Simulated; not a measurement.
# MnSe, LDA: a self-consistent calculation at fixed positions

Program: an electronic-structure code (development build), plane waves with its own PAW datasets. The cell matches entry 9008676 of the Crystallography Open Database, at 0.962 times its volume per atom.

## Input

Lengths are in Å, energies in eV and positions fractional. Keys for the starting density, mixing and convergence are left out.

```yaml
crystal:
  lattice:
    - [0.0, 2.68942697, 2.68942697]
    - [2.68942697, 0.0, 2.68942697]
    - [2.68942697, 2.68942697, 0.0]
  atoms:
    - { symbol: Mn, position: [0.0, 0.0, 0.0] }
    - { symbol: Se, position: [0.5, 0.5, 0.5] }
kpoints:
  mp_grid: { grid: [6, 6, 6], shift: [0.0, 0.0, 0.0] }
magnetization:
  spin_polarized: false
scf:
  occupations: { method: fermi_dirac }
  lower_state_search: "off"
hamiltonian:
  pseudopotentials: { kind: paw }
  xc: lda
basis:
  ecutwfc: 420
```

## Result

- Free energy: -9222.8837 eV per cell, -4611.4419 eV per atom (its zero depends on the PAW datasets)
- Energy extrapolated to zero smearing: -9222.7478 eV per cell
- Valence electrons: 31
- k-points at the start of the run: 16
- Spin: not polarised

Electrons near each atom are the smooth valence density's integral over a sphere (radii in Å: Mn 1.40, Se 1.40). The spheres may overlap, only waves up to 11 Å⁻¹ are summed, and the values aren't ionic charges.

| Atom | Electrons |
|---|---|
| Mn 1 | 14.16 |
| Se 2 | 15.01 |

Long-wave Fourier components of the smooth valence density, as its integral over the cell times exp(-iG·r), in electrons:

| h k l | d, Å | Re | Im |
|---|---|---|---|
| 0 0 1 | 3.106 | -0.50 | 0.00 |
| 0 1 0 | 3.106 | -0.50 | 0.00 |
| 1 0 0 | 3.106 | -0.50 | 0.00 |
| 1 1 1 | 3.106 | -0.50 | 0.00 |
| 0 1 1 | 2.689 | 19.7 | 0.00 |
| 1 0 1 | 2.689 | 19.7 | 0.00 |
| 1 1 0 | 2.689 | 19.7 | 0.00 |
| 0 1 -1 | 1.902 | 14.6 | 0.00 |
| 1 0 -1 | 1.902 | 14.6 | 0.00 |
| 1 1 2 | 1.902 | 14.6 | 0.00 |
| 1 -1 0 | 1.902 | 14.6 | 0.00 |
| 1 2 1 | 1.902 | 14.6 | 0.00 |
| 2 1 1 | 1.902 | 14.6 | 0.00 |
| 0 1 2 | 1.622 | -0.29 | 0.00 |

This state isn't known to be the ground state.
